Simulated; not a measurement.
# Zn2Mn4F8, PBE: a self-consistent calculation at fixed positions

Program: an electronic-structure code (development build), plane waves with its own PAW datasets. The cell is a known structure type with other elements put in, then strained and with its atoms displaced. It was generated, and needn't be a real material.

## Input

Lengths are in Å, energies in eV and positions fractional. Keys for the starting density, mixing and convergence are left out.

```yaml
crystal:
  lattice:
    - [-0.034213, 5.980815, -0.013293]
    - [5.998428, -0.034213, -0.025649]
    - [3.002807, 2.98403, -4.829347]
  atoms:
    - { symbol: Zn, position: [0.998196, 0.997565, 0.999349] }
    - { symbol: Zn, position: [0.750857, 0.261743, 0.477266] }
    - { symbol: Mn, position: [0.883642, 0.632638, 0.746217] }
    - { symbol: Mn, position: [0.362984, 0.617671, 0.26331] }
    - { symbol: Mn, position: [0.372761, 0.614313, 0.754075] }
    - { symbol: Mn, position: [0.369732, 0.113466, 0.246893] }
    - { symbol: F, position: [0.602206, 0.385236, 0.23539] }
    - { symbol: F, position: [0.136175, 0.393166, 0.737421] }
    - { symbol: F, position: [0.17463, 0.380297, 0.216092] }
    - { symbol: F, position: [0.142304, 0.866951, 0.72031] }
    - { symbol: F, position: [0.141572, 0.861819, 0.268031] }
    - { symbol: F, position: [0.618473, 0.393422, 0.773674] }
    - { symbol: F, position: [0.584996, 0.872694, 0.278705] }
    - { symbol: F, position: [0.626089, 0.843591, 0.764756] }
kpoints:
  mp_grid: { grid: [4, 4, 4], shift: [0.5, 0.0, 0.0] }
magnetization:
  spin_polarized: false
scf:
  occupations: { method: fermi_dirac }
  lower_state_search: "off"
hamiltonian:
  pseudopotentials: { kind: paw }
  xc: pbe
basis:
  ecutwfc: 420
```

## Result

- Free energy: -28689.0483 eV per cell, -2049.2177 eV per atom (its zero depends on the PAW datasets)
- Energy extrapolated to zero smearing: -28688.6439 eV per cell
- Valence electrons: 140
- k-points at the start of the run: 32
- Spin: not polarised

Electrons near each atom are the smooth valence density's integral over a sphere (radii in Å: Zn 1.40, Mn 1.40, F 0.96). The spheres may overlap, only waves up to 11 Å⁻¹ are summed, and the values aren't ionic charges.

| Atom | Electrons |
|---|---|
| Zn 1 | 11.22 |
| Zn 2 | 11.17 |
| Mn 3 | 14.60 |
| Mn 4 | 14.57 |
| Mn 5 | 14.57 |
| Mn 6 | 14.78 |
| F 7 | 6.73 |
| F 8 | 6.73 |
| F 9 | 6.73 |
| F 10 | 6.73 |
| F 11 | 6.75 |
| F 12 | 6.72 |
| F 13 | 6.73 |
| F 14 | 6.71 |

Long-wave Fourier components of the smooth valence density, as its integral over the cell times exp(-iG·r), in electrons:

| h k l | d, Å | Re | Im |
|---|---|---|---|
| 0 1 1 | 5.109 | -12.0 | -13.7 |
| 1 0 1 | 5.089 | -10.9 | 12.1 |
| 0 1 0 | 5.070 | -11.7 | 11.2 |
| 1 0 0 | 5.069 | -10.9 | -13.9 |
| 0 0 1 | 4.810 | -0.78 | -1.27 |
| 1 -1 0 | 4.260 | 1.07 | -0.88 |
| 1 1 1 | 4.211 | -1.68 | -0.42 |
| 1 -1 -1 | 3.193 | 19.0 | -2.54 |
| 1 -1 1 | 3.184 | 17.8 | 3.57 |
| 1 1 2 | 3.183 | 18.0 | 3.24 |
| 1 1 0 | 3.154 | 17.8 | 1.67 |
| 0 2 1 | 2.999 | 17.6 | -1.44 |
| 2 0 1 | 2.990 | 18.0 | 2.50 |
| 0 1 2 | 2.838 | 21.7 | -22.8 |

This state isn't known to be the ground state.
